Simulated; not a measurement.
# ZnS, PBE with spin-orbit coupling: a self-consistent calculation at fixed positions

Program: an electronic-structure code (development build), plane waves with its own PAW datasets. The cell matches entry 1100043 of the Crystallography Open Database, at 1.007 times its volume per atom.

## Input

Lengths are in Å, energies in eV and positions fractional. Keys for the starting density, mixing and convergence are left out.

```yaml
crystal:
  lattice:
    - [0.0, 2.7137077, 2.7137077]
    - [2.7137077, 0.0, 2.7137077]
    - [2.7137077, 2.7137077, 0.0]
  atoms:
    - { symbol: Zn, position: [0.0, 0.0, 0.0] }
    - { symbol: S, position: [0.25, 0.25, 0.25] }
kpoints:
  mp_grid: { grid: [6, 6, 6], shift: [0.0, 0.0, 0.0] }
magnetization:
  noncollinear: true
  spin_orbit: true
scf:
  occupations: { method: fermi_dirac }
hamiltonian:
  pseudopotentials: { kind: paw_fr }
  xc: pbe
basis:
  ecutwfc: 420
```

## Result

- Free energy: -4222.8039 eV per cell, -2111.4019 eV per atom (its zero depends on the PAW datasets)
- Energy extrapolated to zero smearing: -4222.8039 eV per cell
- Valence electrons: 18
- k-points at the start of the run: 16
- Spin: spinor wavefunctions, with every site's spin moment under 0.01 μB

Electrons near each atom are the smooth valence density's integral over a sphere (radii in Å: Zn 1.40, S 1.32). The spheres may overlap, only waves up to 11 Å⁻¹ are summed, and the values aren't ionic charges.

| Atom | Electrons |
|---|---|
| Zn 1 | 11.41 |
| S 2 | 5.45 |

Long-wave Fourier components of the smooth valence density, as its integral over the cell times exp(-iG·r), in electrons:

| h k l | d, Å | Re | Im |
|---|---|---|---|
| 0 1 0 | 3.134 | 8.59 | -2.86 |
| 1 0 0 | 3.134 | 8.59 | -2.86 |
| 1 1 1 | 3.134 | 8.59 | 2.86 |
| 0 0 1 | 3.134 | 8.59 | -2.86 |
| 0 1 1 | 2.714 | 5.77 | 0.00 |
| 1 0 1 | 2.714 | 5.77 | 0.00 |
| 1 1 0 | 2.714 | 5.77 | 0.00 |
| 1 1 2 | 1.919 | 6.82 | 0.00 |
| 1 -1 0 | 1.919 | 6.82 | 0.00 |
| 1 2 1 | 1.919 | 6.82 | 0.00 |
| 2 1 1 | 1.919 | 6.82 | 0.00 |
| 0 1 -1 | 1.919 | 6.82 | 0.00 |
| 1 0 -1 | 1.919 | 6.82 | 0.00 |
| 1 2 2 | 1.636 | 5.31 | -0.13 |

This state isn't known to be the ground state.
